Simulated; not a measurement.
# CeSi2Co2, r2SCAN: a self-consistent calculation at fixed positions

Program: an electronic-structure code (development build), plane waves with its own PAW datasets. The cell is a known structure type with other elements put in, at an estimated volume. It was generated, and needn't be a real material.

## Input

Lengths are in Å, energies in eV and positions fractional. Keys for the starting density, mixing and convergence are left out.

```yaml
crystal:
  lattice:
    - [0.0, 4.04882967, 0.0]
    - [4.04882967, 0.0, 0.0]
    - [2.02441433, 2.02441433, -5.07867077]
  atoms:
    - { symbol: Ce, position: [0.0, 0.0, 0.0] }
    - { symbol: Si, position: [0.38, 0.38, 0.24] }
    - { symbol: Si, position: [0.62, 0.62, 0.76] }
    - { symbol: Co, position: [0.75, 0.25, 0.5] }
    - { symbol: Co, position: [0.25, 0.75, 0.5] }
kpoints:
  mp_grid: { grid: [5, 5, 4], shift: [0.0, 0.0, 0.0] }
magnetization:
  spin_polarized: false
scf:
  occupations: { method: fermi_dirac }
  lower_state_search: standard
hamiltonian:
  pseudopotentials: { kind: paw }
  xc: r2scan
basis:
  ecutwfc: 500
```

## Result

- Free energy: -18133.7507 eV per cell, -3626.7501 eV per atom (its zero depends on the PAW datasets)
- Energy extrapolated to zero smearing: -18133.6572 eV per cell
- Valence electrons: 54
- k-points at the start of the run: 33
- Spin: not polarised

Electrons near each atom are the smooth valence density's integral over a sphere (radii in Å: Ce 1.40, Si 1.40, Co 1.39). The spheres may overlap, only waves up to 11 Å⁻¹ are summed, and the values aren't ionic charges.

| Atom | Electrons |
|---|---|
| Ce 1 | 9.31 |
| Si 2 | 3.62 |
| Si 3 | 3.62 |
| Co 4 | 16.73 |
| Co 5 | 16.73 |

Long-wave Fourier components of the smooth valence density, as its integral over the cell times exp(-iG·r), in electrons:

| h k l | d, Å | Re | Im |
|---|---|---|---|
| 0 0 1 | 5.079 | -21.8 | 0.00 |
| 0 1 1 | 3.761 | 3.64 | 0.00 |
| 1 0 1 | 3.761 | 3.64 | 0.00 |
| 0 1 0 | 3.761 | 3.64 | 0.00 |
| 1 0 0 | 3.761 | 3.64 | 0.00 |
| 1 1 1 | 2.863 | -18.7 | 0.00 |
| 1 -1 0 | 2.863 | -18.7 | 0.00 |
| 0 1 2 | 2.597 | 4.17 | 0.00 |
| 1 0 2 | 2.597 | 4.17 | 0.00 |
| 0 1 -1 | 2.597 | 4.17 | 0.00 |
| 1 0 -1 | 2.597 | 4.17 | 0.00 |
| 0 0 2 | 2.539 | 24.8 | 0.00 |
| 1 1 0 | 2.494 | 25.7 | 0.00 |
| 1 1 2 | 2.494 | 25.7 | 0.00 |

This state isn't known to be the ground state.
